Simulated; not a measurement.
# Cl4Ag4Nb2, HSE06: a self-consistent calculation at fixed positions

Program: an electronic-structure code (development build), plane waves with its own PAW datasets. The cell is a known structure type with other elements put in, at an estimated volume. It was generated, and needn't be a real material.

## Input

Lengths are in Å, energies in eV and positions fractional. Keys for the starting density, mixing and convergence are left out.

```yaml
crystal:
  lattice:
    - [6.148344, 0.0, 0.0]
    - [-3.069989, 5.536133, 0.0]
    - [-2.559522, 1.730783, 6.315056]
  atoms:
    - { symbol: Cl, position: [0.5747, 0.3522, 0.2157] }
    - { symbol: Cl, position: [0.4253, 0.6478, 0.7843] }
    - { symbol: Ag, position: [0.9165, 0.1049, 0.6679] }
    - { symbol: Ag, position: [0.0835, 0.8951, 0.3321] }
    - { symbol: Cl, position: [0.1603, 0.5113, 0.2164] }
    - { symbol: Cl, position: [0.8397, 0.4887, 0.7836] }
    - { symbol: Ag, position: [0.2673, 0.0465, 0.8542] }
    - { symbol: Ag, position: [0.7327, 0.9535, 0.1458] }
    - { symbol: Nb, position: [0.129, 0.2601, 0.9997] }
    - { symbol: Nb, position: [0.871, 0.7399, 0.0003] }
kpoints:
  mp_grid: { grid: [2, 2, 2], shift: [0, 0, 0] }
magnetization:
  spin_polarized: false
scf:
  occupations: { method: fermi_dirac }
hamiltonian:
  pseudopotentials: { kind: paw }
  xc: hse06
basis:
  ecutwfc: 420
```

## Result

The hybrid ran on the mesh above. Its free energy and density were then corrected to a 4×4×3 mesh, by adding the change that a PBE run showed between the two meshes.

- Free energy: -43801.4066 eV per cell, -4380.1407 eV per atom (its zero depends on the PAW datasets)
- Valence electrons: 130
- k-points at the start of the run: 8
- Spin: not polarised

Electrons near each atom are the smooth valence density's integral over a sphere (radii in Å: Cl 1.28, Ag 1.40, Nb 1.40). The spheres may overlap, only waves up to 11 Å⁻¹ are summed, and the values aren't ionic charges.

| Atom | Electrons |
|---|---|
| Cl 1 | 6.31 |
| Cl 2 | 6.31 |
| Ag 3 | 18.49 |
| Ag 4 | 18.49 |
| Cl 5 | 6.31 |
| Cl 6 | 6.31 |
| Ag 7 | 18.52 |
| Ag 8 | 18.52 |
| Nb 9 | 11.58 |
| Nb 10 | 11.58 |

Long-wave Fourier components of the smooth valence density, as its integral over the cell times exp(-iG·r), in electrons:

| h k l | d, Å | Re | Im |
|---|---|---|---|
| 0 0 1 | 6.315 | 31.1 | 0.00 |
| 0 1 0 | 5.339 | 38.6 | 0.00 |
| 1 0 0 | 5.250 | 35.1 | 0.00 |
| 1 -1 -1 | 5.050 | 13.1 | 0.00 |
| 1 -1 0 | 4.830 | 27.0 | 0.00 |
| 0 1 1 | 4.742 | 18.4 | 0.00 |
| 1 0 -1 | 4.550 | -10.1 | 0.00 |
| 1 0 1 | 3.666 | 3.43 | 0.00 |
| 0 1 -1 | 3.631 | -13.5 | 0.00 |
| 1 -1 -2 | 3.416 | -40.2 | 0.00 |
| 1 -1 1 | 3.216 | 5.09 | 0.00 |
| 1 1 0 | 3.164 | 8.50 | 0.00 |
| 1 -2 -1 | 3.158 | 6.07 | 0.00 |
| 0 0 2 | 3.158 | -19.7 | 0.00 |

This state isn't known to be the ground state.
